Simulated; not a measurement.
# Li, PBE: a self-consistent calculation at fixed positions

Program: an electronic-structure code (development build), plane waves with its own PAW datasets. The system is an isolated atom, molecule or cluster in a periodic box.

## Input

Lengths are in Å, energies in eV and positions fractional. Keys for the starting density, mixing and convergence are left out.

```yaml
crystal:
  lattice:
    - [7.80019, 0.0, 0.0]
    - [0.0, 7.750407, 0.0]
    - [0.0, 0.0, 6.661198]
  atoms:
    - { symbol: Li, position: [0.900555, 0.828641, 0.9991] }
kpoints:
  mp_grid: { grid: [1, 1, 1], shift: [0.0, 0.0, 0.0] }
magnetization:
  spin_polarized: false
scf:
  occupations: { method: fermi_dirac }
  lower_state_search: "off"
hamiltonian:
  pseudopotentials: { kind: paw }
  xc: pbe
basis:
  ecutwfc: 420
```

## Result

- Free energy: -203.2000 eV per cell, -203.2000 eV per atom (its zero depends on the PAW datasets)
- Energy extrapolated to zero smearing: -203.1306 eV per cell
- Valence electrons: 3
- k-points at the start of the run: 1
- Spin: not polarised

Electrons near each atom are the smooth valence density's integral over a sphere (radii in Å: Li 1.40). The spheres may overlap, only waves up to 11 Å⁻¹ are summed, and the values aren't ionic charges.

| Atom | Electrons |
|---|---|
| Li 1 | 2.17 |

Long-wave Fourier components of the smooth valence density, as its integral over the cell times exp(-iG·r), in electrons:

| h k l | d, Å | Re | Im |
|---|---|---|---|
| 1 0 0 | 7.800 | 2.02 | 1.46 |
| 0 1 0 | 7.750 | 1.18 | 2.19 |
| 0 0 1 | 6.661 | 2.32 | 0.01 |
| 1 1 0 | 5.498 | -0.29 | 2.20 |
| 1 -1 0 | 5.498 | 2.00 | -0.97 |
| 1 0 1 | 5.066 | 1.72 | 1.25 |
| 1 0 -1 | 5.066 | 1.73 | 1.23 |
| 0 1 1 | 5.052 | 1.00 | 1.88 |
| 0 1 -1 | 5.052 | 1.02 | 1.86 |
| 1 1 1 | 4.240 | -0.27 | 1.98 |
| 1 1 -1 | 4.240 | -0.25 | 1.98 |
| 1 -1 1 | 4.240 | 1.80 | -0.86 |
| 1 -1 -1 | 4.240 | 1.79 | -0.88 |
| 2 0 0 | 3.900 | 0.62 | 1.87 |

This state isn't known to be the ground state.
